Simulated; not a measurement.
# Er2Si4, r2SCAN: a self-consistent calculation at fixed positions

Program: an electronic-structure code (development build), plane waves with its own PAW datasets. The cell is a known structure type with other elements put in, then strained and with its atoms displaced. It was generated, and needn't be a real material.

## Input

Lengths are in Å, energies in eV and positions fractional. Keys for the starting density, mixing and convergence are left out.

```yaml
crystal:
  lattice:
    - [-0.034825, 3.908402, 0.010406]
    - [3.948471, -0.034825, 0.014452]
    - [1.931807, 1.918775, -6.881477]
  atoms:
    - { symbol: Er, position: [0.029572, 0.021876, 0.006464] }
    - { symbol: Er, position: [0.734606, 0.242625, 0.504884] }
    - { symbol: Si, position: [0.423716, 0.428558, 0.172339] }
    - { symbol: Si, position: [0.172453, 0.664604, 0.653667] }
    - { symbol: Si, position: [0.346272, 0.861307, 0.333869] }
    - { symbol: Si, position: [0.619313, 0.597508, 0.829768] }
kpoints:
  mp_grid: { grid: [5, 5, 3], shift: [0.0, 0.0, 0.5] }
magnetization:
  spin_polarized: true
scf:
  occupations: { method: fermi_dirac }
hamiltonian:
  pseudopotentials: { kind: paw }
  xc: r2scan
basis:
  ecutwfc: 500
```

## Result

- Free energy: -26758.5346 eV per cell, -4459.7558 eV per atom (its zero depends on the PAW datasets)
- Energy extrapolated to zero smearing: -26758.4702 eV per cell
- Valence electrons: 60
- k-points at the start of the run: 38
- Spin: collinear
- Total spin moment of the cell: about 0.0 μB

Electrons near each atom are the smooth valence density's integral over a sphere (radii in Å: Er 1.40, Si 1.40). The spheres may overlap, only waves up to 11 Å⁻¹ are summed, and the values aren't ionic charges. The spin moments are the program's own, from other spheres that don't overlap.

| Atom | Electrons | Spin moment, μB |
|---|---|---|
| Er 1 | 19.95 | -2.84 |
| Er 2 | 20.00 | 2.85 |
| Si 3 | 3.80 | 0.01 |
| Si 4 | 3.86 | -0.01 |
| Si 5 | 3.91 | -0.01 |
| Si 6 | 3.76 | 0.01 |

Long-wave Fourier components of the smooth valence density, as its integral over the cell times exp(-iG·r), in electrons:

| h k l | d, Å | Re | Im |
|---|---|---|---|
| 0 0 1 | 6.894 | -0.41 | -0.35 |
| 0 1 0 | 3.803 | 14.2 | -15.5 |
| 0 1 1 | 3.788 | 12.7 | 10.4 |
| 1 0 0 | 3.765 | 11.4 | 10.6 |
| 1 0 1 | 3.755 | 13.9 | -16.3 |
| 0 0 2 | 3.447 | 28.3 | -2.34 |
| 0 1 -1 | 3.006 | 13.3 | 13.1 |
| 1 0 -1 | 2.985 | 16.3 | -16.3 |
| 0 1 2 | 2.984 | 13.9 | -17.0 |
| 1 0 2 | 2.969 | 13.2 | 10.2 |
| 1 -1 0 | 2.802 | -0.02 | -1.53 |
| 1 1 1 | 2.753 | -0.83 | -6.58 |
| 1 -1 1 | 2.597 | 27.2 | -0.90 |
| 1 -1 -1 | 2.595 | 27.1 | 0.91 |

This state isn't known to be the ground state. An open f shell has many self-consistent states, and a run often ends in a higher one.
